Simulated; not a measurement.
# CTi2B2Ce, PBE +U: a self-consistent calculation at fixed positions

Program: an electronic-structure code (development build), plane waves with its own PAW datasets. The cell is a known structure type with other elements put in, at an estimated volume. It was generated, and needn't be a real material.

## Input

Lengths are in Å, energies in eV and positions fractional. Keys for the starting density, mixing and convergence are left out.

```yaml
crystal:
  lattice:
    - [0.0, 3.926072, 0.0]
    - [3.926072, 0.0, 0.0]
    - [1.963036, 1.963036, -5.197985]
  atoms:
    - { symbol: C, position: [0.0, 0.0, 0.0] }
    - { symbol: Ti, position: [0.75, 0.25, 0.5], spin: 1, spin_axis: [0.26475, 0.66214, -0.70105] }
    - { symbol: Ti, position: [0.25, 0.75, 0.5], spin: 1, spin_axis: [-0.34789, 0.17428, 0.92119] }
    - { symbol: B, position: [0.14772, 0.14772, 0.70456] }
    - { symbol: B, position: [0.85228, 0.85228, 0.29544] }
    - { symbol: Ce, position: [0.5, 0.5, 0.0], spin: 1, spin_axis: [0.26475, 0.66214, -0.70105] }
kpoints:
  mp_grid: { grid: [5, 5, 4], shift: [0.5, 0.5, 0.0] }
magnetization:
  noncollinear: true
  spin_orbit: false
scf:
  occupations: { method: fermi_dirac, width: 0.0285 }
hamiltonian:
  pseudopotentials: { kind: paw }
  xc: pbe
  hubbard:
    projectors: all-electron-ortho-atomic
    sites:
      - { species: Ce, l: f, u_eff: 4.31 }
      - { species: Ti, l: d, u_eff: 2.36 }
basis:
  ecutwfc: 420
```

## Result

- Free energy: -12132.5910 eV per cell, -2022.0985 eV per atom (its zero depends on the PAW datasets)
- Energy extrapolated to zero smearing: -12132.5875 eV per cell
- Valence electrons: 46
- k-points at the start of the run: 100
- Spin: spinor wavefunctions
- Total spin moment of the cell: about (0.3, 0.7, -0.7) μB

Electrons near each atom are the smooth valence density's integral over a sphere (radii in Å: C 1.06, Ti 1.40, B 1.15, Ce 1.40). The spheres may overlap, only waves up to 11 Å⁻¹ are summed, and the values aren't ionic charges. The spin moments are the program's own, under a smooth weight round each atom that overlaps its neighbours', so an atom can show some of a neighbour's spin and they needn't add up to the total.

| Atom | Electrons | Spin moment (x, y, z), μB |
|---|---|---|
| C 1 | 3.99 | 0.00, 0.00, 0.00 |
| Ti 2 | 11.31 | 0.16, 0.35, -0.42 |
| Ti 3 | 11.31 | -0.15, -0.34, 0.41 |
| B 4 | 3.38 | 0.00, 0.00, 0.00 |
| B 5 | 3.38 | 0.00, 0.00, 0.00 |
| Ce 6 | 9.43 | 0.24, 0.57, -0.63 |

Eigenvalues of the Hubbard occupation matrices (spin and orbital together):

- Ti 2 3d: 0.10 0.14 0.19 0.21 0.21 0.24 0.25 0.41 0.43 0.66
- Ti 3 3d: 0.10 0.14 0.18 0.21 0.21 0.24 0.25 0.42 0.42 0.65
- Ce 6 4f: 0.00 0.01 0.01 0.01 0.01 0.01 0.01 0.01 0.01 0.01 0.01 0.01 0.01 0.96

Long-wave Fourier components of the smooth valence density, as its integral over the cell times exp(-iG·r), in electrons:

| h k l | d, Å | Re | Im |
|---|---|---|---|
| 0 0 1 | 5.198 | -9.51 | 0.00 |
| 0 1 0 | 3.673 | -1.12 | 0.00 |
| 0 1 1 | 3.673 | -1.12 | 0.00 |
| 1 0 0 | 3.673 | -1.12 | 0.00 |
| 1 0 1 | 3.673 | -1.13 | 0.00 |
| 1 1 1 | 2.776 | -4.79 | 0.00 |
| 1 -1 0 | 2.776 | -4.79 | 0.00 |
| 0 0 2 | 2.599 | 16.6 | 0.00 |
| 0 1 2 | 2.598 | -3.61 | 0.00 |
| 0 1 -1 | 2.598 | -3.61 | 0.00 |
| 1 0 2 | 2.598 | -3.59 | 0.00 |
| 1 0 -1 | 2.598 | -3.58 | 0.00 |
| 1 1 0 | 2.449 | 16.4 | 0.00 |
| 1 1 2 | 2.449 | 16.3 | 0.00 |

This state isn't known to be the ground state. An open f shell has many self-consistent states, and a run often ends in a higher one.
